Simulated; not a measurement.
# F6CaYSr2, PBE: a self-consistent calculation at fixed positions

Program: an electronic-structure code (development build), plane waves with its own PAW datasets. The cell is a known structure type with other elements put in, at an estimated volume. It was generated, and needn't be a real material.

## Input

Lengths are in Å, energies in eV and positions fractional. Keys for the starting density, mixing and convergence are left out.

```yaml
crystal:
  lattice:
    - [0.0, 4.41771, 4.41771]
    - [4.41771, 0.0, 4.41771]
    - [4.41771, 4.41771, 0.0]
  atoms:
    - { symbol: F, position: [0.775, 0.225, 0.225] }
    - { symbol: F, position: [0.225, 0.775, 0.225] }
    - { symbol: F, position: [0.225, 0.775, 0.775] }
    - { symbol: F, position: [0.775, 0.225, 0.775] }
    - { symbol: F, position: [0.225, 0.225, 0.775] }
    - { symbol: F, position: [0.775, 0.775, 0.225] }
    - { symbol: Ca, position: [0.5, 0.5, 0.5] }
    - { symbol: "Y", position: [0.0, 0.0, 0.0] }
    - { symbol: Sr, position: [0.25, 0.25, 0.25] }
    - { symbol: Sr, position: [0.75, 0.75, 0.75] }
kpoints:
  mp_grid: { grid: [4, 4, 4], shift: [0.0, 0.0, 0.0] }
magnetization:
  spin_polarized: false
scf:
  occupations: { method: fermi_dirac }
  lower_state_search: "off"
hamiltonian:
  pseudopotentials: { kind: paw }
  xc: pbe
basis:
  ecutwfc: 420
```

## Result

- Free energy: -17614.5103 eV per cell, -1761.4510 eV per atom (its zero depends on the PAW datasets)
- Energy extrapolated to zero smearing: -17614.4197 eV per cell
- Valence electrons: 83
- k-points at the start of the run: 8
- Spin: not polarised

Electrons near each atom are the smooth valence density's integral over a sphere (radii in Å: F 0.96, Ca 1.40, Y 1.40, Sr 1.40). The spheres may overlap, only waves up to 11 Å⁻¹ are summed, and the values aren't ionic charges.

| Atom | Electrons |
|---|---|
| F 1 | 6.76 |
| F 2 | 6.76 |
| F 3 | 6.76 |
| F 4 | 6.76 |
| F 5 | 6.76 |
| F 6 | 6.76 |
| Ca 7 | 8.45 |
| Y 8 | 10.06 |
| Sr 9 | 7.99 |
| Sr 10 | 7.99 |

Long-wave Fourier components of the smooth valence density, as its integral over the cell times exp(-iG·r), in electrons:

| h k l | d, Å | Re | Im |
|---|---|---|---|
| 0 0 1 | 5.101 | 6.46 | 0.00 |
| 0 1 0 | 5.101 | 6.46 | 0.00 |
| 1 0 0 | 5.101 | 6.46 | 0.00 |
| 1 1 1 | 5.101 | 6.46 | 0.00 |
| 0 1 1 | 4.418 | 14.8 | 0.00 |
| 1 0 1 | 4.418 | 14.8 | 0.00 |
| 1 1 0 | 4.418 | 14.8 | 0.00 |
| 0 1 -1 | 3.124 | 10.8 | 0.00 |
| 1 0 -1 | 3.124 | 10.8 | 0.00 |
| 1 1 2 | 3.124 | 10.8 | 0.00 |
| 1 2 1 | 3.124 | 10.8 | 0.00 |
| 1 -1 0 | 3.124 | 10.8 | 0.00 |
| 2 1 1 | 3.124 | 10.8 | 0.00 |
| 0 1 2 | 2.664 | -1.85 | 0.00 |

This state isn't known to be the ground state.
